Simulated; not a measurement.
# O6B2SrBa5P2, r2SCAN: a self-consistent calculation at fixed positions

Program: an electronic-structure code (development build), plane waves with its own PAW datasets. The cell is a crystal's, with a point defect. It was generated, and needn't be a real material.

## Input

Lengths are in Å, energies in eV and positions fractional. Keys for the starting density, mixing and convergence are left out.

```yaml
crystal:
  lattice:
    - [2.697377, 4.629379, 0.02601]
    - [-2.807051, 4.692699, 0.031975]
    - [-0.014643, 0.082178, 13.494797]
  atoms:
    - { symbol: O, position: [0.541587, 0.494349, 0.245295] }
    - { symbol: O, position: [0.4658, 0.054416, 0.744769] }
    - { symbol: O, position: [0.975679, 0.501146, 0.251273] }
    - { symbol: O, position: [0.463257, 0.494297, 0.750415] }
    - { symbol: O, position: [0.520086, 0.970516, 0.250257] }
    - { symbol: O, position: [0.037896, 0.465276, 0.747294] }
    - { symbol: B, position: [0.330896, 0.349471, 0.752183] }
    - { symbol: B, position: [0.667549, 0.667606, 0.248608] }
    - { symbol: Sr, position: [0.315838, 0.326577, 0.097551] }
    - { symbol: Ba, position: [0.658994, 0.671728, 0.600152] }
    - { symbol: Ba, position: [0.329943, 0.327187, 0.403879] }
    - { symbol: Ba, position: [0.654207, 0.660589, 0.904774] }
    - { symbol: Ba, position: [0.009822, 0.977619, 0.245567] }
    - { symbol: Ba, position: [0.00837, 0.995103, 0.745794] }
    - { symbol: P, position: [0.003993, 0.99798, 0.003941] }
    - { symbol: P, position: [0.989928, 0.006534, 0.49707] }
kpoints:
  mp_grid: { grid: [4, 4, 2], shift: [0.0, 0.5, 0.0] }
magnetization:
  spin_polarized: false
scf:
  occupations: { method: fermi_dirac }
  lower_state_search: "off"
hamiltonian:
  pseudopotentials: { kind: paw }
  xc: r2scan
basis:
  ecutwfc: 500
```

## Result

- Free energy: -38643.9017 eV per cell, -2415.2439 eV per atom (its zero depends on the PAW datasets)
- Energy extrapolated to zero smearing: -38643.9016 eV per cell
- Valence electrons: 112
- k-points at the start of the run: 16
- Spin: not polarised

Electrons near each atom are the smooth valence density's integral over a sphere (radii in Å: O 0.95, B 1.15, Sr 1.40, Ba 1.40, P 1.39). The spheres may overlap, only waves up to 11 Å⁻¹ are summed, and the values aren't ionic charges.

| Atom | Electrons |
|---|---|
| O 1 | 5.85 |
| O 2 | 5.87 |
| O 3 | 5.84 |
| O 4 | 5.99 |
| O 5 | 5.83 |
| O 6 | 5.90 |
| B 7 | 5.58 |
| B 8 | 4.67 |
| Sr 9 | 7.97 |
| Ba 10 | 7.37 |
| Ba 11 | 7.37 |
| Ba 12 | 7.35 |
| Ba 13 | 7.43 |
| Ba 14 | 7.43 |
| P 15 | 4.36 |
| P 16 | 4.39 |

Long-wave Fourier components of the smooth valence density, as its integral over the cell times exp(-iG·r), in electrons:

| h k l | d, Å | Re | Im |
|---|---|---|---|
| 0 0 1 | 13.494 | 0.09 | -0.22 |
| 0 0 2 | 6.747 | -35.7 | -2.28 |
| 0 1 0 | 4.788 | -5.80 | -2.23 |
| 1 0 0 | 4.691 | -5.36 | -2.81 |
| 1 1 0 | 4.660 | -6.43 | -0.11 |
| 0 1 1 | 4.524 | -5.29 | -0.72 |
| 0 1 -1 | 4.501 | 3.57 | 0.04 |
| 0 0 3 | 4.498 | 0.41 | -1.25 |
| 1 0 1 | 4.437 | -2.42 | -1.74 |
| 1 0 -1 | 4.425 | 2.04 | -0.21 |
| 1 1 1 | 4.421 | 4.62 | 0.86 |
| 1 1 -1 | 4.388 | -4.35 | -1.32 |
| 0 1 2 | 3.919 | 4.30 | 0.38 |
| 0 1 -2 | 3.890 | 5.48 | 1.12 |

This state isn't known to be the ground state.
